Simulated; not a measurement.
# P2Y2, a composed functional: a self-consistent calculation at fixed positions

Program: an electronic-structure code (development build), plane waves with its own PAW datasets. The cell is a slab in vacuum. It was generated, and needn't be a real material.

## Input

Lengths are in Å, energies in eV and positions fractional. Keys for the starting density, mixing and convergence are left out.

```yaml
crystal:
  lattice:
    - [9.067111, 0.0, 0.0]
    - [-0.701748, -3.490072, 0.0]
    - [0.0, 0.0, 10.704311]
  atoms:
    - { symbol: P, position: [0.150648, 0.555736, 0.106617] }
    - { symbol: P, position: [0.801571, 0.86413, 0.176122] }
    - { symbol: "Y", position: [0.642281, 0.329294, 0.040936] }
    - { symbol: "Y", position: [0.317035, 0.143844, 0.225063] }
kpoints:
  mp_grid: { grid: [2, 5, 1], shift: [0.0, 0.5, 0.0] }
magnetization:
  spin_polarized: false
scf:
  occupations: { method: gaussian, width: 0.0185 }
  lower_state_search: "off"
hamiltonian:
  pseudopotentials: { kind: paw }
  xc:
    exchange: { pbe: { weight: 1.0, kappa: 0.56, mu: 0.1907 } }
    correlation: { pbe: { weight: 1.0, beta: 0.0753 } }
basis:
  ecutwfc: 420
```

## Result

- Free energy: -9140.2620 eV per cell, -2285.0655 eV per atom (its zero depends on the PAW datasets)
- Energy extrapolated to zero smearing: -9140.2620 eV per cell
- Valence electrons: 32
- k-points at the start of the run: 6
- Spin: not polarised

Electrons near each atom are the smooth valence density's integral over a sphere (radii in Å: P 1.39, Y 1.40). The spheres may overlap, only waves up to 11 Å⁻¹ are summed, and the values aren't ionic charges.

| Atom | Electrons |
|---|---|
| P 1 | 4.20 |
| P 2 | 4.15 |
| Y 3 | 8.88 |
| Y 4 | 8.91 |

Long-wave Fourier components of the smooth valence density, as the integral over the cell of the density times exp(-iG·r), in electrons:

| h k l | d, Å | Re | Im |
|---|---|---|---|
| 0 0 1 | 10.704 | 17.3 | -19.8 |
| 1 0 0 | 8.889 | -5.87 | -0.68 |
| 1 0 1 | 6.839 | -8.34 | 6.89 |
| 1 0 -1 | 6.839 | 1.20 | 1.98 |
| 0 0 2 | 5.352 | -2.09 | -13.6 |
| 1 0 2 | 4.585 | -0.68 | 10.0 |
| 1 0 -2 | 4.585 | -1.98 | 8.48 |
| 2 0 0 | 4.445 | -10.3 | -2.90 |
| 2 0 1 | 4.105 | -1.12 | 0.74 |
| 2 0 -1 | 4.105 | -7.26 | -14.9 |
| 0 0 3 | 3.568 | -1.87 | -0.62 |
| 1 -1 0 | 3.491 | 0.69 | -8.38 |
| 0 1 0 | 3.490 | 0.14 | -7.16 |
| 2 0 2 | 3.419 | 1.04 | -6.15 |

This state isn't known to be the ground state.
